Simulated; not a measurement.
# CsClO3, r2SCAN: a self-consistent calculation at fixed positions

Program: an electronic-structure code (development build), plane waves with its own PAW datasets. The cell is strained, with displaced atoms. It was generated, and needn't be a real material.

## Input

Lengths are in Å, energies in eV and positions fractional. Keys for the starting density, mixing and convergence are left out.

```yaml
crystal:
  lattice:
    - [3.15221, 1.810843, 2.682835]
    - [-3.264114, 1.872921, 2.771634]
    - [-0.002191, -3.72208, 2.75306]
  atoms:
    - { symbol: Cs, position: [0.00409, 0.997824, 0.982514] }
    - { symbol: Cl, position: [0.45305, 0.488725, 0.492208] }
    - { symbol: O, position: [0.533017, 0.148737, 0.510213] }
    - { symbol: O, position: [0.539381, 0.532906, 0.164436] }
    - { symbol: O, position: [0.142954, 0.504344, 0.517104] }
kpoints:
  mp_grid: { grid: [4, 4, 4], shift: [0.0, 0.0, 0.0] }
magnetization:
  spin_polarized: false
scf:
  occupations: { method: tetrahedron }
hamiltonian:
  pseudopotentials: { kind: paw }
  xc: r2scan
basis:
  ecutwfc: 500
```

## Result

- Free energy: -8470.8420 eV per cell, -1694.1684 eV per atom (its zero depends on the PAW datasets)
- Valence electrons: 34
- k-points at the start of the run: 36
- Spin: not polarised

Electrons near each atom are the smooth valence density's integral over a sphere (radii in Å: Cs 1.40, Cl 1.28, O 0.95). The spheres may overlap, only waves up to 11 Å⁻¹ are summed, and the values aren't ionic charges.

| Atom | Electrons |
|---|---|
| Cs 1 | 6.69 |
| Cl 2 | 8.65 |
| O 3 | 5.72 |
| O 4 | 5.78 |
| O 5 | 6.04 |

Long-wave Fourier components of the smooth valence density, as its integral over the cell times exp(-iG·r), in electrons:

| h k l | d, Å | Re | Im |
|---|---|---|---|
| 0 1 0 | 4.670 | -6.70 | -3.36 |
| 0 0 1 | 4.625 | -7.29 | -3.33 |
| 1 0 0 | 4.515 | -6.34 | -3.18 |
| 0 1 1 | 3.337 | 7.69 | 8.70 |
| 1 1 0 | 3.287 | 6.26 | 7.10 |
| 1 0 1 | 3.280 | 7.49 | 8.57 |
| 0 1 -1 | 3.238 | 5.29 | 0.27 |
| 1 -1 0 | 3.207 | 4.83 | 0.87 |
| 1 0 -1 | 3.184 | 4.60 | -0.29 |
| 1 1 1 | 2.735 | 3.87 | -12.3 |
| 1 -1 1 | 2.636 | 7.11 | -4.92 |
| 1 -1 -1 | 2.635 | 7.66 | 2.65 |
| 1 1 -1 | 2.627 | 7.80 | -5.32 |
| 0 2 0 | 2.335 | 9.21 | -5.04 |

This state isn't known to be the ground state.
